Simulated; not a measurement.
# GdCl5, B3LYP5: a self-consistent calculation at fixed positions

Program: an electronic-structure code (development build), plane waves with its own PAW datasets. The system is an isolated atom, molecule or cluster in a periodic box.

## Input

Lengths are in Å, energies in eV and positions fractional. Keys for the starting density, mixing and convergence are left out.

```yaml
crystal:
  lattice:
    - [16.837145, 0.0, 0.0]
    - [0.0, 16.837145, 0.0]
    - [0.0, 0.0, 16.837145]
  atoms:
    - { symbol: Gd, position: [0.5, 0.5, 0.5], spin: 7 }
    - { symbol: Cl, position: [0.678779034, 0.5, 0.5] }
    - { symbol: Cl, position: [0.410610483, 0.654827185, 0.5] }
    - { symbol: Cl, position: [0.410610483, 0.345172815, 0.5] }
    - { symbol: Cl, position: [0.5, 0.5, 0.678779034] }
    - { symbol: Cl, position: [0.5, 0.5, 0.321220966] }
kpoints:
  mp_grid: { grid: [1, 1, 1], shift: [0, 0, 0] }
magnetization:
  spin_polarized: true
scf:
  occupations: { method: gaussian, width: 0.0132 }
hamiltonian:
  pseudopotentials: { kind: paw }
  xc: b3lyp5
basis:
  ecutwfc: 420
```

## Result

- Free energy: -14759.5668 eV per cell, -2459.9278 eV per atom (its zero depends on the PAW datasets)
- Valence electrons: 53
- Spin: collinear
- Total spin moment of the cell: about 5.0 μB

Electrons near each atom are the smooth valence density's integral over a sphere (radii in Å: Gd 1.40, Cl 1.28). The spheres may overlap, only waves up to 11 Å⁻¹ are summed, and the values aren't ionic charges. The spin moments are the program's own, from other spheres that don't overlap.

| Atom | Electrons | Spin moment, μB |
|---|---|---|
| Gd 1 | 15.24 | 7.04 |
| Cl 2 | 6.01 | -0.35 |
| Cl 3 | 6.01 | -0.35 |
| Cl 4 | 6.01 | -0.35 |
| Cl 5 | 5.98 | -0.44 |
| Cl 6 | 5.98 | -0.44 |

Long-wave Fourier components of the smooth valence density, as its integral over the cell times exp(-iG·r), in electrons:

| h k l | d, Å | Re | Im |
|---|---|---|---|
| 0 0 1 | 16.837 | -43.9 | 0.00 |
| 0 1 0 | 16.837 | -45.7 | 0.00 |
| 1 0 0 | 16.837 | -45.7 | -1.14 |
| 0 1 1 | 11.906 | 36.9 | 0.00 |
| 0 1 -1 | 11.906 | 36.9 | 0.00 |
| 1 0 1 | 11.906 | 36.9 | 1.11 |
| 1 0 -1 | 11.906 | 36.9 | 1.11 |
| 1 1 0 | 11.906 | 39.6 | -2.06 |
| 1 -1 0 | 11.906 | 39.6 | -2.06 |
| 1 1 1 | 9.721 | -31.1 | 1.99 |
| 1 1 -1 | 9.721 | -31.2 | 2.03 |
| 1 -1 1 | 9.721 | -31.2 | 2.03 |
| 1 -1 -1 | 9.721 | -31.1 | 1.99 |
| 0 0 2 | 8.419 | 27.3 | 0.00 |

This state isn't known to be the ground state.
